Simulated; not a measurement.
# O3PbTi, r2SCAN: a self-consistent calculation at fixed positions

Program: an electronic-structure code (development build), plane waves with its own PAW datasets. The cell is strained, with displaced atoms. It was generated, and needn't be a real material.

## Input

Lengths are in Å, energies in eV and positions fractional. Keys for the starting density, mixing and convergence are left out.

```yaml
crystal:
  lattice:
    - [3.96253579, -0.02617272, -0.03216095]
    - [-0.02617272, 3.96191249, -0.05353439]
    - [-0.03406314, -0.05670073, 4.2106584]
  atoms:
    - { symbol: O, position: [0.49581669, 0.99735989, 0.61153197] }
    - { symbol: O, position: [0.99398556, 0.49891854, 0.61348661] }
    - { symbol: O, position: [0.50015723, 0.49910606, 0.13452267] }
    - { symbol: Pb, position: [0.00069409, 0.99942811, 0.99731154] }
    - { symbol: Ti, position: [0.49681362, 0.50058976, 0.53264054] }
kpoints:
  mp_grid: { grid: [5, 5, 4], shift: [0.5, 0.5, 0.5] }
magnetization:
  spin_polarized: true
  magnetic_field: -2.08
scf:
  occupations: { method: fermi_dirac, width: 0.0452 }
hamiltonian:
  pseudopotentials: { kind: paw }
  xc: r2scan
basis:
  ecutwfc: 500
```

## Result

- Free energy: -16135.7324 eV per cell, -3227.1465 eV per atom (its zero depends on the PAW datasets)
- Energy extrapolated to zero smearing: -16135.7324 eV per cell
- Valence electrons: 44
- k-points at the start of the run: 50
- Spin: collinear, with every site's spin moment under 0.01 μB

Electrons near each atom are the smooth valence density's integral over a sphere (radii in Å: O 0.95, Pb 1.40, Ti 1.40). The spheres may overlap, only waves up to 11 Å⁻¹ are summed, and the values aren't ionic charges.

| Atom | Electrons |
|---|---|
| O 1 | 5.72 |
| O 2 | 5.71 |
| O 3 | 5.77 |
| Pb 4 | 11.78 |
| Ti 5 | 12.14 |

Long-wave Fourier components of the smooth valence density, as the integral over the cell of the density times exp(-iG·r), in electrons:

| h k l | d, Å | Re | Im |
|---|---|---|---|
| 0 0 1 | 4.209 | -3.49 | 4.81 |
| 1 0 0 | 3.962 | -4.33 | -0.14 |
| 0 1 0 | 3.961 | -4.33 | 0.09 |
| 0 1 -1 | 2.924 | 11.2 | -2.03 |
| 1 0 -1 | 2.909 | 11.2 | -1.98 |
| 1 0 1 | 2.861 | 11.0 | 2.09 |
| 0 1 1 | 2.846 | 10.8 | 1.88 |
| 1 -1 0 | 2.820 | 9.41 | -0.10 |
| 1 1 0 | 2.782 | 9.29 | -0.26 |
| 1 1 -1 | 2.354 | 7.82 | 6.57 |
| 1 -1 1 | 2.351 | 8.07 | -6.48 |
| 1 -1 -1 | 2.335 | 7.89 | 6.27 |
| 1 1 1 | 2.289 | 7.92 | -6.05 |
| 0 0 2 | 2.104 | 9.92 | -11.6 |

This state isn't known to be the ground state.
